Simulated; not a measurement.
# Pb2Ni2O6, LDA +U: a self-consistent calculation at fixed positions

Program: an electronic-structure code (development build), plane waves with its own PAW datasets. The cell is a known structure type with other elements put in, at an estimated volume. It was generated, and needn't be a real material.

## Input

Lengths are in Å, energies in eV and positions fractional. Keys for the starting density, mixing and convergence are left out.

```yaml
crystal:
  lattice:
    - [7.69907046, 0.0, 0.0]
    - [0.0, 3.84953523, 0.0]
    - [0.0, 0.0, 4.12231356]
  atoms:
    - { symbol: Pb, position: [0.0, 0.0, 0.0] }
    - { symbol: Pb, position: [0.5, 0.0, 0.0] }
    - { symbol: Ni, position: [0.25, 0.5, 0.54] }
    - { symbol: Ni, position: [0.75, 0.5, 0.54] }
    - { symbol: O, position: [0.25, 0.5, 0.118] }
    - { symbol: O, position: [0.75, 0.5, 0.118] }
    - { symbol: O, position: [0.25, 0.0, 0.621] }
    - { symbol: O, position: [0.75, 0.0, 0.621] }
    - { symbol: O, position: [0.0, 0.5, 0.621] }
    - { symbol: O, position: [0.5, 0.5, 0.621] }
kpoints:
  mp_grid: { grid: [3, 5, 5], shift: [0.0, 0.5, 0.5] }
magnetization:
  spin_polarized: true
scf:
  occupations: { method: cold, width: 0.0522 }
hamiltonian:
  pseudopotentials: { kind: paw }
  xc: lda
  hubbard:
    projectors: all-electron-ortho-atomic
    sites:
      - { species: Ni, l: d, u_eff: 5.87 }
      - { species: O, l: p, u_eff: 0.0 }
    v: [{ species: [Ni, O], l: [d, p], v: 0.61, r_cut: 2.088 }]
basis:
  ecutwfc: 420
```

## Result

- Free energy: -38069.4930 eV per cell, -3806.9493 eV per atom (its zero depends on the PAW datasets)
- Energy extrapolated to zero smearing: -38069.4935 eV per cell
- Valence electrons: 100
- k-points at the start of the run: 18
- Spin: collinear
- Total spin moment of the cell: about -0.8 μB

Electrons near each atom are the smooth valence density's integral over a sphere (radii in Å: Pb 1.40, Ni 1.38, O 0.95). The spheres may overlap, only waves up to 11 Å⁻¹ are summed, and the values aren't ionic charges. The spin moments are the program's own, from other spheres that don't overlap.

| Atom | Electrons | Spin moment, μB |
|---|---|---|
| Pb 1 | 11.77 | 0.04 |
| Pb 2 | 11.77 | 0.04 |
| Ni 3 | 18.51 | -0.91 |
| Ni 4 | 18.51 | -0.91 |
| O 5 | 5.54 | 0.22 |
| O 6 | 5.54 | 0.22 |
| O 7 | 5.55 | 0.14 |
| O 8 | 5.55 | 0.14 |
| O 9 | 5.55 | 0.15 |
| O 10 | 5.55 | 0.15 |

Long-wave Fourier components of the smooth valence density, as its integral over the cell times exp(-iG·r), in electrons:

| h k l | d, Å | Re | Im |
|---|---|---|---|
| 0 0 1 | 4.122 | -17.4 | 14.7 |
| 0 1 0 | 3.849 | -21.2 | 0.00 |
| 2 0 0 | 3.849 | -21.2 | 0.00 |
| 0 1 1 | 2.813 | 32.8 | -0.71 |
| 0 1 -1 | 2.813 | 32.8 | 0.71 |
| 2 0 1 | 2.813 | 32.8 | -0.71 |
| 2 0 -1 | 2.813 | 32.8 | 0.71 |
| 2 1 0 | 2.722 | 30.6 | 0.00 |
| 2 -1 0 | 2.722 | 30.6 | 0.00 |
| 2 1 1 | 2.272 | 3.48 | -8.68 |
| 2 1 -1 | 2.272 | 3.48 | 8.68 |
| 2 -1 1 | 2.272 | 3.48 | -8.68 |
| 2 -1 -1 | 2.272 | 3.48 | 8.68 |
| 0 0 2 | 2.061 | 29.0 | -28.8 |

This state isn't known to be the ground state.
